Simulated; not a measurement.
# Zr6Se8, PBE: a self-consistent calculation at fixed positions

Program: an electronic-structure code (development build), plane waves with its own PAW datasets. The cell is a known structure type with other elements put in, at an estimated volume. It was generated, and needn't be a real material.

## Input

Lengths are in Å, energies in eV and positions fractional. Keys for the starting density, mixing and convergence are left out.

```yaml
crystal:
  lattice:
    - [-3.873437, 3.873437, 3.873437]
    - [3.873437, -3.873437, 3.873437]
    - [3.873437, 3.873437, -3.873437]
  atoms:
    - { symbol: Zr, position: [0.25, 0.625, 0.375] }
    - { symbol: Zr, position: [0.375, 0.25, 0.625] }
    - { symbol: Zr, position: [0.75, 0.875, 0.125] }
    - { symbol: Zr, position: [0.125, 0.75, 0.875] }
    - { symbol: Zr, position: [0.625, 0.375, 0.25] }
    - { symbol: Zr, position: [0.875, 0.125, 0.75] }
    - { symbol: Se, position: [0.1478, 0.1478, 0.1478] }
    - { symbol: Se, position: [0.8522, 0.5, 0.0] }
    - { symbol: Se, position: [0.5, 0.0, 0.3522] }
    - { symbol: Se, position: [0.0, 0.8522, 0.5] }
    - { symbol: Se, position: [0.3522, 0.5, 0.0] }
    - { symbol: Se, position: [0.6478, 0.6478, 0.6478] }
    - { symbol: Se, position: [0.0, 0.3522, 0.5] }
    - { symbol: Se, position: [0.5, 0.0, 0.8522] }
kpoints:
  mp_grid: { grid: [4, 4, 4], shift: [0.5, 0.5, 0.5] }
magnetization:
  spin_polarized: false
scf:
  occupations: { method: fermi_dirac }
  lower_state_search: "off"
hamiltonian:
  pseudopotentials: { kind: paw }
  xc: pbe
basis:
  ecutwfc: 420
```

## Result

- Free energy: -68866.0285 eV per cell, -4919.0020 eV per atom (its zero depends on the PAW datasets)
- Energy extrapolated to zero smearing: -68865.9103 eV per cell
- Valence electrons: 200
- k-points at the start of the run: 6
- Spin: not polarised

Electrons near each atom are the smooth valence density's integral over a sphere (radii in Å: Zr 1.40, Se 1.40). The spheres may overlap, only waves up to 11 Å⁻¹ are summed, and the values aren't ionic charges.

| Atom | Electrons |
|---|---|
| Zr 1 | 10.39 |
| Zr 2 | 10.39 |
| Zr 3 | 10.39 |
| Zr 4 | 10.39 |
| Zr 5 | 10.39 |
| Zr 6 | 10.39 |
| Se 7 | 15.54 |
| Se 8 | 15.54 |
| Se 9 | 15.54 |
| Se 10 | 15.54 |
| Se 11 | 15.54 |
| Se 12 | 15.54 |
| Se 13 | 15.54 |
| Se 14 | 15.54 |

Long-wave Fourier components of the smooth valence density, as its integral over the cell times exp(-iG·r), in electrons:

| h k l | d, Å | Re | Im |
|---|---|---|---|
| 0 1 1 | 3.163 | -16.2 | -3.80 |
| 0 1 -2 | 3.163 | -16.2 | -3.80 |
| 0 2 -1 | 3.163 | 16.2 | -3.80 |
| 1 0 1 | 3.163 | -16.2 | -3.80 |
| 1 0 -2 | 3.163 | 16.2 | 3.80 |
| 1 1 0 | 3.163 | -16.2 | -3.80 |
| 1 1 -2 | 3.163 | 16.2 | 3.80 |
| 1 -2 0 | 3.163 | -16.2 | -3.80 |
| 1 -2 1 | 3.163 | 16.2 | 3.80 |
| 2 0 -1 | 3.163 | -16.2 | 3.80 |
| 2 -1 0 | 3.163 | 16.2 | -3.80 |
| 2 -1 -1 | 3.163 | 16.2 | -3.80 |
| 2 0 -2 | 2.739 | 18.9 | 0.00 |
| 2 -2 0 | 2.739 | 18.9 | 0.00 |

This state isn't known to be the ground state.
